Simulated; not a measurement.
# F12Sn2Cu2, PBE +U: a self-consistent calculation at fixed positions

Program: an electronic-structure code (development build), plane waves with its own PAW datasets. The cell matches entry 8103869 of the Crystallography Open Database, at 0.967 times its volume per atom.

## Input

Lengths are in Å, energies in eV and positions fractional. Keys for the starting density, mixing and convergence are left out.

```yaml
crystal:
  lattice:
    - [3.20240451, 4.52406269, 0.0]
    - [-2.46767865, 1.48923729, 4.22123769]
    - [5.21247391, -3.03482539, 4.22123769]
  atoms:
    - { symbol: F, position: [0.4975, 0.6205, 0.2505] }
    - { symbol: F, position: [0.9975, 0.1205, 0.7505] }
    - { symbol: F, position: [0.0025, 0.8795, 0.2495] }
    - { symbol: F, position: [0.5025, 0.3795, 0.7495] }
    - { symbol: F, position: [0.1735, 0.7025, 0.5635] }
    - { symbol: F, position: [0.6735, 0.2025, 0.0635] }
    - { symbol: F, position: [0.3265, 0.7975, 0.9365] }
    - { symbol: F, position: [0.8265, 0.2975, 0.4365] }
    - { symbol: Sn, position: [0.0, 0.0, 0.5] }
    - { symbol: Sn, position: [0.5, 0.5, 0.0] }
    - { symbol: Cu, position: [0.0, 0.0, 0.0], spin: 1.0 }
    - { symbol: Cu, position: [0.5, 0.5, 0.5], spin: -1.0 }
    - { symbol: F, position: [0.1915, 0.3055, 0.0585] }
    - { symbol: F, position: [0.6915, 0.8055, 0.5585] }
    - { symbol: F, position: [0.3085, 0.1945, 0.4415] }
    - { symbol: F, position: [0.8085, 0.6945, 0.9415] }
kpoints:
  mp_grid: { grid: [3, 4, 3], shift: [0.0, 0.0, 0.5] }
magnetization:
  spin_polarized: true
scf:
  occupations: { method: fermi_dirac, width: 0.1412 }
hamiltonian:
  pseudopotentials: { kind: paw }
  xc: pbe
  hubbard:
    projectors: all-electron-ortho-atomic
    sites: [{ species: Cu, l: d, u_eff: 4.97 }]
basis:
  ecutwfc: 420
```

## Result

- Free energy: -34997.3027 eV per cell, -2187.3314 eV per atom (its zero depends on the PAW datasets)
- Energy extrapolated to zero smearing: -34997.3026 eV per cell
- Valence electrons: 150
- k-points at the start of the run: 19
- Spin: collinear
- Total spin moment of the cell: about 0.0 μB

Electrons near each atom are the smooth valence density's integral over a sphere (radii in Å: F 0.96, Sn 1.40, Cu 1.40). The spheres may overlap, only waves up to 11 Å⁻¹ are summed, and the values aren't ionic charges. The spin moments are the program's own, from other spheres that don't overlap.

| Atom | Electrons | Spin moment, μB |
|---|---|---|
| F 1 | 6.77 | -0.03 |
| F 2 | 6.77 | 0.03 |
| F 3 | 6.77 | 0.03 |
| F 4 | 6.77 | -0.03 |
| F 5 | 6.77 | 0.00 |
| F 6 | 6.77 | 0.00 |
| F 7 | 6.77 | 0.00 |
| F 8 | 6.77 | 0.00 |
| Sn 9 | 13.21 | 0.00 |
| Sn 10 | 13.21 | 0.00 |
| Cu 11 | 18.85 | 0.81 |
| Cu 12 | 18.85 | -0.81 |
| F 13 | 6.77 | 0.04 |
| F 14 | 6.77 | -0.04 |
| F 15 | 6.77 | -0.04 |
| F 16 | 6.77 | 0.04 |

Long-wave Fourier components of the smooth valence density, as its integral over the cell times exp(-iG·r), in electrons:

| h k l | d, Å | Re | Im |
|---|---|---|---|
| 1 0 1 | 4.577 | 9.70 | 0.00 |
| 1 0 -1 | 4.266 | 10.1 | 0.00 |
| 0 1 1 | 4.221 | 10.5 | 0.00 |
| 0 1 -1 | 4.164 | 11.8 | 0.00 |
| 1 -1 0 | 3.831 | 61.7 | 0.00 |
| 1 1 0 | 3.673 | 60.0 | 0.00 |
| 0 0 2 | 3.671 | 59.7 | 0.00 |
| 2 0 0 | 2.762 | 35.9 | 0.00 |
| 1 -1 2 | 2.705 | 30.9 | 0.00 |
| 1 1 2 | 2.677 | 31.9 | 0.00 |
| 1 -1 -2 | 2.599 | 18.0 | 0.00 |
| 0 2 0 | 2.553 | 10.1 | 0.00 |
| 1 1 -2 | 2.523 | 11.3 | 0.00 |
| 2 -1 1 | 2.386 | 16.4 | 0.00 |

This state isn't known to be the ground state.
